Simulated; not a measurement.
# CuC2N2S2, PBE: a self-consistent calculation at fixed positions

Program: an electronic-structure code (development build), plane waves with its own PAW datasets. The cell matches entry 1559345 of the Crystallography Open Database, at 0.974 times its volume per atom.

## Input

Lengths are in Å, energies in eV and positions fractional. Keys for the starting density, mixing and convergence are left out.

```yaml
crystal:
  lattice:
    - [3.881502, 0.0, 0.0]
    - [1.645909, 5.141596, 0.0]
    - [0.516663, 1.095366, 5.891102]
  atoms:
    - { symbol: Cu, position: [0.0, 0.0, 0.0] }
    - { symbol: C, position: [0.22451, 0.51547, 0.78756] }
    - { symbol: C, position: [0.77549, 0.48453, 0.21244] }
    - { symbol: "N", position: [0.84415, 0.28463, 0.15861] }
    - { symbol: "N", position: [0.15585, 0.71537, 0.84139] }
    - { symbol: S, position: [0.32667, 0.22294, 0.71543] }
    - { symbol: S, position: [0.67333, 0.77706, 0.28457] }
kpoints:
  mp_grid: { grid: [5, 4, 3], shift: [0.5, 0.0, 0.0] }
magnetization:
  spin_polarized: false
scf:
  occupations: { method: gaussian, width: 0.2361 }
  lower_state_search: "off"
hamiltonian:
  pseudopotentials: { kind: paw }
  xc: pbe
basis:
  ecutwfc: 420
```

## Result

- Free energy: -9696.8503 eV per cell, -1385.2643 eV per atom (its zero depends on the PAW datasets)
- Energy extrapolated to zero smearing: -9696.8066 eV per cell
- Valence electrons: 49
- k-points at the start of the run: 31
- Spin: not polarised

Electrons near each atom are the smooth valence density's integral over a sphere (radii in Å: Cu 1.40, C 1.06, N 1.02, S 1.32). The spheres may overlap, only waves up to 11 Å⁻¹ are summed, and the values aren't ionic charges.

| Atom | Electrons |
|---|---|
| Cu 1 | 18.93 |
| C 2 | 4.98 |
| C 3 | 4.98 |
| N 4 | 5.47 |
| N 5 | 5.47 |
| S 6 | 5.63 |
| S 7 | 5.63 |

Long-wave Fourier components of the smooth valence density, as the integral over the cell of the density times exp(-iG·r), in electrons:

| h k l | d, Å | Re | Im |
|---|---|---|---|
| 0 0 1 | 5.891 | 21.9 | 0.00 |
| 0 1 0 | 5.055 | 10.3 | 0.00 |
| 0 1 1 | 4.238 | 14.0 | 0.00 |
| 1 0 0 | 3.695 | 17.7 | 0.00 |
| 0 1 -1 | 3.530 | 13.5 | 0.00 |
| 1 1 0 | 3.518 | 14.1 | 0.00 |
| 1 1 1 | 3.247 | 7.96 | 0.00 |
| 1 0 1 | 3.169 | 31.7 | 0.00 |
| 1 0 -1 | 3.093 | 3.51 | 0.00 |
| 0 0 2 | 2.946 | 3.27 | 0.00 |
| 1 1 -1 | 2.836 | 26.8 | 0.00 |
| 0 1 2 | 2.775 | 9.83 | 0.00 |
| 1 -1 0 | 2.636 | 10.2 | 0.00 |
| 0 2 0 | 2.527 | 7.93 | 0.00 |

This state isn't known to be the ground state.
